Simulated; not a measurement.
# NdSb7Ni3, r2SCAN: a self-consistent calculation at fixed positions

Program: an electronic-structure code (development build), plane waves with its own PAW datasets. The system is an isolated atom, molecule or cluster in a periodic box.

## Input

Lengths are in Å, energies in eV and positions fractional. Keys for the starting density, mixing and convergence are left out.

```yaml
crystal:
  lattice:
    - [15.61385, 0.0, 0.0]
    - [0.0, 15.905591, 0.0]
    - [0.0, 0.0, 14.050791]
  atoms:
    - { symbol: Nd, position: [0.499009058, 0.516005859, 0.553628993], spin: 3 }
    - { symbol: Sb, position: [0.300741859, 0.467156704, 0.599843298] }
    - { symbol: Sb, position: [0.333629652, 0.613287577, 0.64505488] }
    - { symbol: Ni, position: [0.416315975, 0.704774372, 0.533300948], spin: 2 }
    - { symbol: Ni, position: [0.346261893, 0.408823717, 0.443710787], spin: 2 }
    - { symbol: Sb, position: [0.448263383, 0.295225628, 0.485111383] }
    - { symbol: Sb, position: [0.699258141, 0.562210947, 0.510624181] }
    - { symbol: Sb, position: [0.664407962, 0.418572983, 0.465621337] }
    - { symbol: Ni, position: [0.6504241, 0.619865459, 0.665802579], spin: 2 }
    - { symbol: Sb, position: [0.432510716, 0.500008602, 0.334197421] }
    - { symbol: Sb, position: [0.467198508, 0.648933733, 0.380131333] }
kpoints:
  mp_grid: { grid: [1, 1, 1], shift: [0.0, 0.0, 0.0] }
magnetization:
  spin_polarized: true
scf:
  occupations: { method: fermi_dirac }
hamiltonian:
  pseudopotentials: { kind: paw }
  xc: r2scan
basis:
  ecutwfc: 500
```

## Result

- Free energy: -70364.2182 eV per cell, -6396.7471 eV per atom (its zero depends on the PAW datasets)
- Energy extrapolated to zero smearing: -70364.0733 eV per cell
- Valence electrons: 173
- k-points at the start of the run: 1
- Spin: collinear
- Total spin moment of the cell: about 6.4 μB

Electrons near each atom are the smooth valence density's integral over a sphere (radii in Å: Nd 1.40, Sb 1.40, Ni 1.38). The spheres may overlap, only waves up to 11 Å⁻¹ are summed, and the values aren't ionic charges. The spin moments are the program's own, from other spheres that don't overlap.

| Atom | Electrons | Spin moment, μB |
|---|---|---|
| Nd 1 | 11.50 | 3.45 |
| Sb 2 | 13.22 | 0.01 |
| Sb 3 | 13.24 | 0.03 |
| Ni 4 | 17.32 | 0.71 |
| Ni 5 | 17.50 | 0.51 |
| Sb 6 | 12.93 | -0.18 |
| Sb 7 | 13.25 | 0.01 |
| Sb 8 | 13.14 | 0.12 |
| Ni 9 | 17.05 | 1.10 |
| Sb 10 | 13.18 | -0.02 |
| Sb 11 | 13.20 | 0.04 |

Long-wave Fourier components of the smooth valence density, as its integral over the cell times exp(-iG·r), in electrons:

| h k l | d, Å | Re | Im |
|---|---|---|---|
| 0 1 0 | 15.906 | -126 | 23.6 |
| 1 0 0 | 15.614 | -115 | -23.1 |
| 0 0 1 | 14.051 | -137 | 11.1 |
| 1 1 0 | 11.142 | 73.7 | -4.91 |
| 1 -1 0 | 11.142 | 83.6 | 30.3 |
| 0 1 1 | 10.530 | 79.4 | -19.1 |
| 0 1 -1 | 10.530 | 116 | -3.88 |
| 1 0 1 | 10.444 | 87.7 | 20.0 |
| 1 0 -1 | 10.444 | 94.5 | 15.3 |
| 1 1 1 | 8.730 | -45.7 | -2.90 |
| 1 1 -1 | 8.730 | -68.1 | 6.60 |
| 1 -1 1 | 8.730 | -69.7 | -17.8 |
| 1 -1 -1 | 8.730 | -56.8 | -16.1 |
| 0 2 0 | 7.953 | 35.3 | -25.0 |

This state isn't known to be the ground state.
